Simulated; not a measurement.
# BaVO3, HSE06: a self-consistent calculation at fixed positions

Program: an electronic-structure code (development build), plane waves with its own PAW datasets. The cell is a known structure type with other elements put in, at an estimated volume. It was generated, and needn't be a real material.

## Input

Lengths are in Å, energies in eV and positions fractional. Keys for the starting density, mixing and convergence are left out.

```yaml
crystal:
  lattice:
    - [4.03671056, 0.0, 0.0]
    - [0.01085309, 4.03670043, 0.0]
    - [0.01085309, 0.01082271, 4.03668018]
  atoms:
    - { symbol: Ba, position: [0.0, 0.0, 0.0] }
    - { symbol: V, position: [0.4864, 0.4864, 0.4864], spin: 2.0 }
    - { symbol: O, position: [0.5093, 0.5093, 0.0181] }
    - { symbol: O, position: [0.0181, 0.5093, 0.5093] }
    - { symbol: O, position: [0.5093, 0.0181, 0.5093] }
kpoints:
  mp_grid: { grid: [5, 5, 5], shift: [0, 0, 0] }
magnetization:
  spin_polarized: true
scf:
  occupations: { method: fermi_dirac }
hamiltonian:
  pseudopotentials: { kind: paw }
  xc: hse06
basis:
  ecutwfc: 420
```

## Result

- Free energy: -10573.1028 eV per cell, -2114.6206 eV per atom (its zero depends on the PAW datasets)
- Energy extrapolated to zero smearing: -10573.1027 eV per cell
- Valence electrons: 41
- k-points at the start of the run: 19
- Spin: collinear
- Total spin moment of the cell: about 1.0 μB

Electrons near each atom are the smooth valence density's integral over a sphere (radii in Å: Ba 1.40, V 1.40, O 0.95). The spheres may overlap, only waves up to 11 Å⁻¹ are summed, and the values aren't ionic charges. The spin moments are the program's own, from other spheres that don't overlap.

| Atom | Electrons | Spin moment, μB |
|---|---|---|
| Ba 1 | 7.41 | 0.00 |
| V 2 | 12.79 | 0.81 |
| O 3 | 5.71 | -0.01 |
| O 4 | 5.71 | -0.01 |
| O 5 | 5.71 | -0.01 |

Long-wave Fourier components of the smooth valence density, as the integral over the cell of the density times exp(-iG·r), in electrons:

| h k l | d, Å | Re | Im |
|---|---|---|---|
| 0 0 1 | 4.037 | -9.51 | -0.83 |
| 0 1 0 | 4.037 | -9.51 | -0.83 |
| 1 0 0 | 4.037 | -9.51 | -0.83 |
| 0 1 1 | 2.858 | 6.48 | 2.38 |
| 1 0 1 | 2.858 | 6.48 | 2.38 |
| 1 1 0 | 2.858 | 6.48 | 2.38 |
| 0 1 -1 | 2.850 | 6.58 | 0.00 |
| 1 0 -1 | 2.850 | 6.58 | 0.00 |
| 1 -1 0 | 2.850 | 6.58 | 0.00 |
| 1 1 1 | 2.337 | 6.26 | -4.28 |
| 1 1 -1 | 2.329 | 6.19 | -1.43 |
| 1 -1 1 | 2.329 | 6.19 | -1.43 |
| 1 -1 -1 | 2.329 | 6.19 | 1.43 |
| 0 0 2 | 2.018 | 15.6 | -0.47 |

This state isn't known to be the ground state. A hybrid can settle in a wrong state on a partly filled d or f shell, so these values are doubtful.
